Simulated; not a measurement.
# Er2H4, PBE: a self-consistent calculation at fixed positions

Program: an electronic-structure code (development build), plane waves with its own PAW datasets. The cell is strained, with displaced atoms. It was generated, and needn't be a real material.

## Input

Lengths are in Å, energies in eV and positions fractional. Keys for the starting density, mixing and convergence are left out.

```yaml
crystal:
  lattice:
    - [-2.574779, -0.031398, 2.633125]
    - [2.410492, 0.026707, 2.468838]
    - [0.058105, 4.994524, -0.004691]
  atoms:
    - { symbol: Er, position: [0.029871, 0.957527, 0.966175] }
    - { symbol: Er, position: [0.446016, 0.501641, 0.503392] }
    - { symbol: H, position: [0.957466, 0.509639, 0.249702] }
    - { symbol: H, position: [0.472016, 0.972117, 0.765213] }
    - { symbol: H, position: [0.9872, 0.513558, 0.789762] }
    - { symbol: H, position: [0.514211, 0.013572, 0.258991] }
kpoints:
  mp_grid: { grid: [5, 5, 4], shift: [0.5, 0.5, 0.0] }
magnetization:
  spin_polarized: false
scf:
  occupations: { method: fermi_dirac }
  lower_state_search: "off"
hamiltonian:
  pseudopotentials: { kind: paw }
  xc: pbe
basis:
  ecutwfc: 420
```

## Result

- Free energy: -24238.0469 eV per cell, -4039.6745 eV per atom (its zero depends on the PAW datasets)
- Energy extrapolated to zero smearing: -24237.5305 eV per cell
- Valence electrons: 48
- k-points at the start of the run: 51
- Spin: not polarised

Electrons near each atom are the smooth valence density's integral over a sphere (radii in Å: Er 1.40, H 0.66). The spheres may overlap, only waves up to 11 Å⁻¹ are summed, and the values aren't ionic charges.

| Atom | Electrons |
|---|---|
| Er 1 | 20.26 |
| Er 2 | 20.13 |
| H 3 | 0.70 |
| H 4 | 0.75 |
| H 5 | 0.77 |
| H 6 | 0.70 |

Long-wave Fourier components of the smooth valence density, as its integral over the cell times exp(-iG·r), in electrons:

| h k l | d, Å | Re | Im |
|---|---|---|---|
| 0 0 1 | 4.994 | -0.13 | 4.25 |
| 1 0 0 | 3.681 | 0.64 | -8.29 |
| 0 1 0 | 3.449 | -0.57 | 4.54 |
| 1 0 -1 | 2.989 | 26.8 | -0.53 |
| 1 0 1 | 2.938 | 28.5 | 4.85 |
| 0 1 1 | 2.859 | 26.2 | 6.06 |
| 0 1 -1 | 2.817 | 28.0 | 0.94 |
| 1 1 0 | 2.547 | 22.5 | 4.95 |
| 0 0 2 | 2.497 | 21.7 | 5.26 |
| 1 -1 0 | 2.488 | 20.7 | -1.56 |
| 1 1 -1 | 2.269 | 0.24 | -5.63 |
| 1 1 1 | 2.268 | 0.07 | -0.21 |
| 1 -1 -1 | 2.248 | -1.77 | -11.4 |
| 1 -1 1 | 2.207 | 0.01 | -6.48 |

This state isn't known to be the ground state.
